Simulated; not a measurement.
# Co2O3H2, a composed functional: a self-consistent calculation at fixed positions

Program: an electronic-structure code (development build), plane waves with its own PAW datasets. The cell is a crystal's, with a point defect. It was generated, and needn't be a real material.

## Input

Lengths are in Å, energies in eV and positions fractional. Keys for the starting density, mixing and convergence are left out.

```yaml
crystal:
  lattice:
    - [1.400695, 2.434199, 0.002124]
    - [-1.40487, 2.436609, 0.009412]
    - [-0.022477, 0.02054, 8.61364]
  atoms:
    - { symbol: Co, position: [0.006404, 0.969636, 0.986954] }
    - { symbol: Co, position: [0.997647, 0.947853, 0.512862] }
    - { symbol: O, position: [0.298225, 0.357322, 0.100049] }
    - { symbol: O, position: [0.687981, 0.66913, 0.599733] }
    - { symbol: O, position: [0.367295, 0.30012, 0.404499] }
    - { symbol: H, position: [0.320605, 0.377175, 0.257299] }
    - { symbol: H, position: [0.681993, 0.647596, 0.753932] }
kpoints:
  mp_grid: { grid: [7, 7, 2], shift: [0.0, 0.5, 0.5] }
magnetization:
  spin_polarized: false
scf:
  occupations: { method: methfessel_paxton, width: 0.2576 }
  lower_state_search: "off"
hamiltonian:
  pseudopotentials: { kind: paw }
  xc: { exchange: rpbe, correlation: lyp }
basis:
  ecutwfc: 420
```

## Result

- Free energy: -11999.6823 eV per cell, -1714.2403 eV per atom (its zero depends on the PAW datasets)
- Energy extrapolated to zero smearing: -11999.6868 eV per cell
- Valence electrons: 54
- k-points at the start of the run: 49
- Spin: not polarised

Electrons near each atom are the smooth valence density's integral over a sphere (radii in Å: Co 1.39, O 0.95, H 0.66). The spheres may overlap, only waves up to 11 Å⁻¹ are summed, and the values aren't ionic charges.

| Atom | Electrons |
|---|---|
| Co 1 | 17.13 |
| Co 2 | 19.14 |
| O 3 | 5.75 |
| O 4 | 5.95 |
| O 5 | 5.85 |
| H 6 | 0.64 |
| H 7 | 0.55 |

Long-wave Fourier components of the smooth valence density, as its integral over the cell times exp(-iG·r), in electrons:

| h k l | d, Å | Re | Im |
|---|---|---|---|
| 0 0 1 | 8.614 | -4.74 | -0.61 |
| 0 0 2 | 4.307 | 32.0 | -4.79 |
| 0 0 3 | 2.871 | 0.93 | 1.67 |
| 1 1 0 | 2.435 | 14.8 | 8.84 |
| 0 1 0 | 2.433 | 15.5 | 2.53 |
| 1 0 0 | 2.429 | 16.7 | -3.14 |
| 1 1 1 | 2.346 | 7.75 | 2.56 |
| 0 1 1 | 2.345 | -5.68 | -0.73 |
| 1 1 -1 | 2.341 | -3.39 | -2.41 |
| 1 0 -1 | 2.339 | 8.49 | -6.80 |
| 0 1 -1 | 2.337 | 7.50 | -6.01 |
| 1 0 1 | 2.337 | -4.03 | -0.88 |
| 0 0 4 | 2.153 | 12.1 | -1.78 |
| 0 1 2 | 2.124 | 21.6 | 6.57 |

This state isn't known to be the ground state.
